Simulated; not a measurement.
# Pt4Nb2, a composed functional: a self-consistent calculation at fixed positions

Program: an electronic-structure code (development build), plane waves with its own PAW datasets. The cell matches entry 1523673 of the Crystallography Open Database, at 1.035 times its volume per atom.

## Input

Lengths are in Å, energies in eV and positions fractional. Keys for the starting density, mixing and convergence are left out.

```yaml
crystal:
  lattice:
    - [-1.41680453, 4.27873955, 1.99849864]
    - [2.83360905, -8.55747911, 3.99699728]
    - [1.41680453, 4.27873955, -1.99849864]
  atoms:
    - { symbol: Pt, position: [0.337, 0.0, 0.337] }
    - { symbol: Pt, position: [0.337, 0.5, 0.337] }
    - { symbol: Pt, position: [0.663, 0.0, 0.663] }
    - { symbol: Pt, position: [0.663, 0.5, 0.663] }
    - { symbol: Nb, position: [0.0, 0.0, 0.0] }
    - { symbol: Nb, position: [0.0, 0.5, 0.0] }
kpoints:
  mp_grid: { grid: [5, 4, 7], shift: [0.5, 0.5, 0.0] }
magnetization:
  spin_polarized: true
scf:
  occupations: { method: fermi_dirac, width: 0.0175 }
hamiltonian:
  pseudopotentials: { kind: paw }
  xc: { exchange: r2scan, correlation: pbe }
basis:
  ecutwfc: 500
```

## Result

- Free energy: -59270.1362 eV per cell, -9878.3560 eV per atom (its zero depends on the PAW datasets)
- Energy extrapolated to zero smearing: -59270.1349 eV per cell
- Valence electrons: 98
- k-points at the start of the run: 70
- Spin: collinear, with every site's spin moment under 0.01 μB

Electrons near each atom are the smooth valence density's integral over a sphere (radii in Å: Pt 1.40, Nb 1.40). The spheres may overlap, only waves up to 11 Å⁻¹ are summed, and the values aren't ionic charges.

| Atom | Electrons |
|---|---|
| Pt 1 | 17.15 |
| Pt 2 | 17.15 |
| Pt 3 | 17.15 |
| Pt 4 | 17.15 |
| Nb 5 | 11.34 |
| Nb 6 | 11.34 |

Long-wave Fourier components of the smooth valence density, as its integral over the cell times exp(-iG·r), in electrons:

| h k l | d, Å | Re | Im |
|---|---|---|---|
| 1 -2 1 | 4.279 | -7.17 | 0.00 |
| 1 0 0 | 3.621 | -10.1 | 0.00 |
| 0 2 -1 | 3.621 | -10.1 | 0.00 |
| 0 0 1 | 2.690 | -8.57 | 0.00 |
| 1 -2 0 | 2.690 | -8.57 | 0.00 |
| 2 -2 1 | 2.322 | 41.7 | 0.00 |
| 1 -4 2 | 2.322 | 41.7 | 0.00 |
| 1 0 -1 | 2.312 | 41.5 | 0.00 |
| 0 2 0 | 2.312 | 41.5 | 0.00 |
| 2 -4 2 | 2.139 | -8.29 | 0.00 |
| 0 2 -2 | 2.034 | -4.54 | 0.00 |
| 2 -2 0 | 2.034 | -4.54 | 0.00 |
| 1 0 1 | 2.034 | -4.54 | 0.00 |
| 1 -4 1 | 2.034 | -4.55 | 0.00 |

This state isn't known to be the ground state.
